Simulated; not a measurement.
# In4La2S8, PBEsol: a self-consistent calculation at fixed positions

Program: an electronic-structure code (development build), plane waves with its own PAW datasets. The cell is a known structure type with other elements put in, then strained and with its atoms displaced. It was generated, and needn't be a real material.

## Input

Lengths are in Å, energies in eV and positions fractional. Keys for the starting density, mixing and convergence are left out.

```yaml
crystal:
  lattice:
    - [3.08013, 5.267296, 0.042272]
    - [2.996371, -5.218717, -0.102932]
    - [0.104707, -0.145366, -10.370116]
  atoms:
    - { symbol: In, position: [0.2401, 0.767379, 0.998091] }
    - { symbol: In, position: [0.769868, 0.239652, 0.988956] }
    - { symbol: In, position: [0.766969, 0.221415, 0.490167] }
    - { symbol: In, position: [0.237261, 0.758503, 0.507862] }
    - { symbol: La, position: [0.484262, 0.505958, 0.745911] }
    - { symbol: La, position: [0.479819, 0.485162, 0.24436] }
    - { symbol: S, position: [0.672612, 0.79079, 0.007452] }
    - { symbol: S, position: [0.329118, 0.193535, 0.986556] }
    - { symbol: S, position: [0.783335, 0.651215, 0.486586] }
    - { symbol: S, position: [0.207095, 0.342223, 0.504013] }
    - { symbol: S, position: [0.510018, 0.024611, 0.676095] }
    - { symbol: S, position: [0.00048, 0.505323, 0.815011] }
    - { symbol: S, position: [0.507521, 0.994081, 0.306742] }
    - { symbol: S, position: [0.001422, 0.494355, 0.182813] }
kpoints:
  mp_grid: { grid: [4, 4, 2], shift: [0.5, 0.0, 0.5] }
magnetization:
  spin_polarized: false
scf:
  occupations: { method: cold, width: 0.0535 }
  lower_state_search: "off"
hamiltonian:
  pseudopotentials: { kind: paw }
  xc: pbesol
basis:
  ecutwfc: 420
```

## Result

- Free energy: -41515.8390 eV per cell, -2965.4171 eV per atom (its zero depends on the PAW datasets)
- Energy extrapolated to zero smearing: -41515.8385 eV per cell
- Valence electrons: 122
- k-points at the start of the run: 16
- Spin: not polarised

Electrons near each atom are the smooth valence density's integral over a sphere (radii in Å: In 1.40, La 1.40, S 1.32). The spheres may overlap, only waves up to 11 Å⁻¹ are summed, and the values aren't ionic charges.

| Atom | Electrons |
|---|---|
| In 1 | 11.72 |
| In 2 | 11.69 |
| In 3 | 11.72 |
| In 4 | 11.68 |
| La 5 | 8.14 |
| La 6 | 8.13 |
| S 7 | 5.35 |
| S 8 | 5.40 |
| S 9 | 5.33 |
| S 10 | 5.42 |
| S 11 | 5.41 |
| S 12 | 5.41 |
| S 13 | 5.34 |
| S 14 | 5.34 |

Long-wave Fourier components of the smooth valence density, as its integral over the cell times exp(-iG·r), in electrons:

| h k l | d, Å | Re | Im |
|---|---|---|---|
| 0 0 1 | 10.366 | 0.14 | 0.50 |
| 1 0 0 | 5.294 | -13.2 | -1.23 |
| 1 -1 0 | 5.241 | -32.1 | 2.75 |
| 0 1 0 | 5.219 | -13.1 | -0.78 |
| 0 0 2 | 5.183 | 32.6 | 1.17 |
| 1 -1 -1 | 4.731 | -0.41 | -0.94 |
| 0 1 1 | 4.722 | -0.06 | 0.18 |
| 1 0 1 | 4.721 | 2.03 | -0.16 |
| 1 0 -1 | 4.708 | -0.52 | -0.41 |
| 1 -1 1 | 4.625 | 0.60 | -2.24 |
| 0 1 -1 | 4.604 | -0.12 | 0.36 |
| 1 -1 -2 | 3.738 | -26.5 | 1.50 |
| 0 1 2 | 3.737 | 15.0 | 1.13 |
| 1 0 2 | 3.710 | 9.44 | 2.12 |

This state isn't known to be the ground state.
